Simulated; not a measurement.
# RhTe2, PBE: a self-consistent calculation at fixed positions

Program: an electronic-structure code (development build), plane waves with its own PAW datasets. The cell is strained, with displaced atoms. It was generated, and needn't be a real material.

## Input

Lengths are in Å, energies in eV and positions fractional. Keys for the starting density, mixing and convergence are left out.

```yaml
crystal:
  lattice:
    - [3.86567, -0.001051, -0.043716]
    - [-1.933746, 3.431216, 0.000842]
    - [-0.060535, -0.033604, 5.348707]
  atoms:
    - { symbol: Rh, position: [0.99405, 0.98524, 0.996706] }
    - { symbol: Te, position: [0.324345, 0.648914, 0.261856] }
    - { symbol: Te, position: [0.659986, 0.321305, 0.752043] }
kpoints:
  mp_grid: { grid: [5, 5, 4], shift: [0.5, 0.5, 0.5] }
magnetization:
  spin_polarized: false
scf:
  occupations: { method: fermi_dirac }
  lower_state_search: "off"
hamiltonian:
  pseudopotentials: { kind: paw }
  xc: pbe
basis:
  ecutwfc: 420
```

## Result

- Free energy: -20363.9135 eV per cell, -6787.9712 eV per atom (its zero depends on the PAW datasets)
- Energy extrapolated to zero smearing: -20363.8867 eV per cell
- Valence electrons: 49
- k-points at the start of the run: 50
- Spin: not polarised

Electrons near each atom are the smooth valence density's integral over a sphere (radii in Å: Rh 1.40, Te 1.40). The spheres may overlap, only waves up to 11 Å⁻¹ are summed, and the values aren't ionic charges.

| Atom | Electrons |
|---|---|
| Rh 1 | 16.48 |
| Te 2 | 14.10 |
| Te 3 | 14.15 |

Long-wave Fourier components of the smooth valence density, as its integral over the cell times exp(-iG·r), in electrons:

| h k l | d, Å | Re | Im |
|---|---|---|---|
| 0 0 1 | 5.347 | 13.7 | 0.34 |
| 0 1 0 | 3.430 | 1.16 | 0.10 |
| 1 -1 0 | 3.369 | 1.66 | -0.20 |
| 1 0 0 | 3.366 | 1.61 | -0.06 |
| 0 1 -1 | 2.904 | -4.73 | -1.34 |
| 1 0 -1 | 2.883 | 26.2 | 1.64 |
| 0 1 1 | 2.871 | 25.9 | 1.95 |
| 1 -1 -1 | 2.868 | -5.10 | -0.78 |
| 1 -1 1 | 2.833 | 25.8 | -1.73 |
| 1 0 1 | 2.816 | -4.98 | 0.51 |
| 0 0 2 | 2.674 | -7.07 | 1.87 |
| 0 1 -2 | 2.122 | 14.5 | 1.69 |
| 1 0 -2 | 2.120 | 12.8 | 0.73 |
| 1 -1 -2 | 2.108 | 14.1 | -0.40 |

This state isn't known to be the ground state.
